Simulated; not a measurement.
# Ag2Mg4Sb2CaAs2, BLYP: a self-consistent calculation at fixed positions

Program: an electronic-structure code (development build), plane waves with its own PAW datasets. The cell is a stack of two films. It was generated, and needn't be a real material.

## Input

Lengths are in Å, energies in eV and positions fractional. Keys for the starting density, mixing and convergence are left out.

```yaml
crystal:
  lattice:
    - [6.869642, -0.016678, -0.014083]
    - [-0.010947, 4.497714, 0.005001]
    - [-0.01826, 0.009879, 8.908572]
  atoms:
    - { symbol: Ag, position: [0.829815, 0.873836, 0.143869] }
    - { symbol: Ag, position: [0.359423, 0.35563, 0.403881] }
    - { symbol: Mg, position: [0.08138, 0.381412, 0.142999] }
    - { symbol: Mg, position: [0.572422, 0.93991, 0.37666] }
    - { symbol: Sb, position: [0.571289, 0.374746, 0.110823] }
    - { symbol: Sb, position: [0.097333, 0.892938, 0.420227] }
    - { symbol: Ca, position: [0.180457, 0.662001, 0.896459] }
    - { symbol: Mg, position: [0.826392, 0.62293, 0.606938] }
    - { symbol: Mg, position: [0.555933, 0.116944, 0.760988] }
    - { symbol: As, position: [0.44103, 0.640893, 0.597476] }
    - { symbol: As, position: [0.908852, 0.093376, 0.754288] }
kpoints:
  mp_grid: { grid: [3, 4, 2], shift: [0.0, 0.0, 0.0] }
magnetization:
  spin_polarized: false
scf:
  occupations: { method: fermi_dirac }
  lower_state_search: "off"
hamiltonian:
  pseudopotentials: { kind: paw }
  xc: blyp
basis:
  ecutwfc: 420
```

## Result

- Free energy: -47478.3001 eV per cell, -4316.2091 eV per atom (its zero depends on the PAW datasets)
- Energy extrapolated to zero smearing: -47478.2276 eV per cell
- Valence electrons: 148
- k-points at the start of the run: 14
- Spin: not polarised

Electrons near each atom are the smooth valence density's integral over a sphere (radii in Å: Ag 1.40, Mg 1.40, Sb 1.40, Ca 1.40, As 1.40). The spheres may overlap, only waves up to 11 Å⁻¹ are summed, and the values aren't ionic charges.

| Atom | Electrons |
|---|---|
| Ag 1 | 18.09 |
| Ag 2 | 18.43 |
| Mg 3 | 8.90 |
| Mg 4 | 9.08 |
| Sb 5 | 13.09 |
| Sb 6 | 13.12 |
| Ca 7 | 8.44 |
| Mg 8 | 9.04 |
| Mg 9 | 8.96 |
| As 10 | 14.45 |
| As 11 | 14.14 |

Long-wave Fourier components of the smooth valence density, as its integral over the cell times exp(-iG·r), in electrons:

| h k l | d, Å | Re | Im |
|---|---|---|---|
| 0 0 1 | 8.909 | -16.8 | -10.8 |
| 1 0 0 | 6.870 | -5.91 | 5.46 |
| 1 0 -1 | 5.451 | 19.9 | 15.2 |
| 1 0 1 | 5.429 | 11.3 | 19.2 |
| 0 1 0 | 4.498 | 2.73 | 4.43 |
| 0 0 2 | 4.454 | -4.20 | -13.1 |
| 0 1 1 | 4.019 | -2.44 | -5.88 |
| 0 1 -1 | 4.011 | 2.66 | -11.8 |
| 1 -1 0 | 3.771 | 24.1 | 8.74 |
| 1 1 0 | 3.755 | 12.0 | 35.2 |
| 1 0 -2 | 3.744 | -41.2 | -15.3 |
| 1 0 2 | 3.730 | 24.7 | -22.3 |
| 1 -1 -1 | 3.478 | -2.93 | 21.4 |
| 1 -1 1 | 3.468 | -18.5 | -17.4 |

This state isn't known to be the ground state.
